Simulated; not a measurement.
# SbBa2O6Y, r2SCAN: a self-consistent calculation at fixed positions

Program: an electronic-structure code (development build), plane waves with its own PAW datasets. The cell is a known structure type with other elements put in, at an estimated volume. It was generated, and needn't be a real material.

## Input

Lengths are in Å, energies in eV and positions fractional. Keys for the starting density, mixing and convergence are left out.

```yaml
crystal:
  lattice:
    - [0.0, 4.210611, 4.210611]
    - [4.210611, 0.0, 4.210611]
    - [4.210611, 4.210611, 0.0]
  atoms:
    - { symbol: Sb, position: [0.0, 0.0, 0.0] }
    - { symbol: Ba, position: [0.25, 0.25, 0.25] }
    - { symbol: Ba, position: [0.75, 0.75, 0.75] }
    - { symbol: O, position: [0.765, 0.235, 0.235] }
    - { symbol: O, position: [0.235, 0.765, 0.235] }
    - { symbol: O, position: [0.235, 0.765, 0.765] }
    - { symbol: O, position: [0.765, 0.235, 0.765] }
    - { symbol: O, position: [0.235, 0.235, 0.765] }
    - { symbol: O, position: [0.765, 0.765, 0.235] }
    - { symbol: "Y", position: [0.5, 0.5, 0.5] }
kpoints:
  mp_grid: { grid: [4, 4, 4], shift: [0.0, 0.0, 0.0] }
magnetization:
  spin_polarized: false
scf:
  occupations: { method: gaussian, width: 0.2011 }
  lower_state_search: "off"
hamiltonian:
  pseudopotentials: { kind: paw }
  xc: r2scan
basis:
  ecutwfc: 500
```

## Result

- Free energy: -25713.2075 eV per cell, -2571.3207 eV per atom (its zero depends on the PAW datasets)
- Energy extrapolated to zero smearing: -25713.2075 eV per cell
- Valence electrons: 82
- k-points at the start of the run: 8
- Spin: not polarised

Electrons near each atom are the smooth valence density's integral over a sphere (radii in Å: Sb 1.40, Ba 1.40, O 0.95, Y 1.40). The spheres may overlap, only waves up to 11 Å⁻¹ are summed, and the values aren't ionic charges.

| Atom | Electrons |
|---|---|
| Sb 1 | 14.01 |
| Ba 2 | 7.35 |
| Ba 3 | 7.35 |
| O 4 | 5.77 |
| O 5 | 5.77 |
| O 6 | 5.77 |
| O 7 | 5.77 |
| O 8 | 5.77 |
| O 9 | 5.77 |
| Y 10 | 9.12 |

Long-wave Fourier components of the smooth valence density, as its integral over the cell times exp(-iG·r), in electrons:

| h k l | d, Å | Re | Im |
|---|---|---|---|
| 0 0 1 | 4.862 | 6.88 | 0.00 |
| 0 1 0 | 4.862 | 6.88 | 0.00 |
| 1 0 0 | 4.862 | 6.88 | 0.00 |
| 1 1 1 | 4.862 | 6.88 | 0.00 |
| 0 1 1 | 4.211 | 17.8 | 0.00 |
| 1 0 1 | 4.211 | 17.8 | 0.00 |
| 1 1 0 | 4.211 | 17.8 | 0.00 |
| 0 1 -1 | 2.977 | 11.8 | 0.00 |
| 1 0 -1 | 2.977 | 11.8 | 0.00 |
| 1 1 2 | 2.977 | 11.8 | 0.00 |
| 1 -1 0 | 2.977 | 11.8 | 0.00 |
| 1 2 1 | 2.977 | 11.8 | 0.00 |
| 2 1 1 | 2.977 | 11.8 | 0.00 |
| 0 1 2 | 2.539 | 2.56 | 0.00 |

This state isn't known to be the ground state.
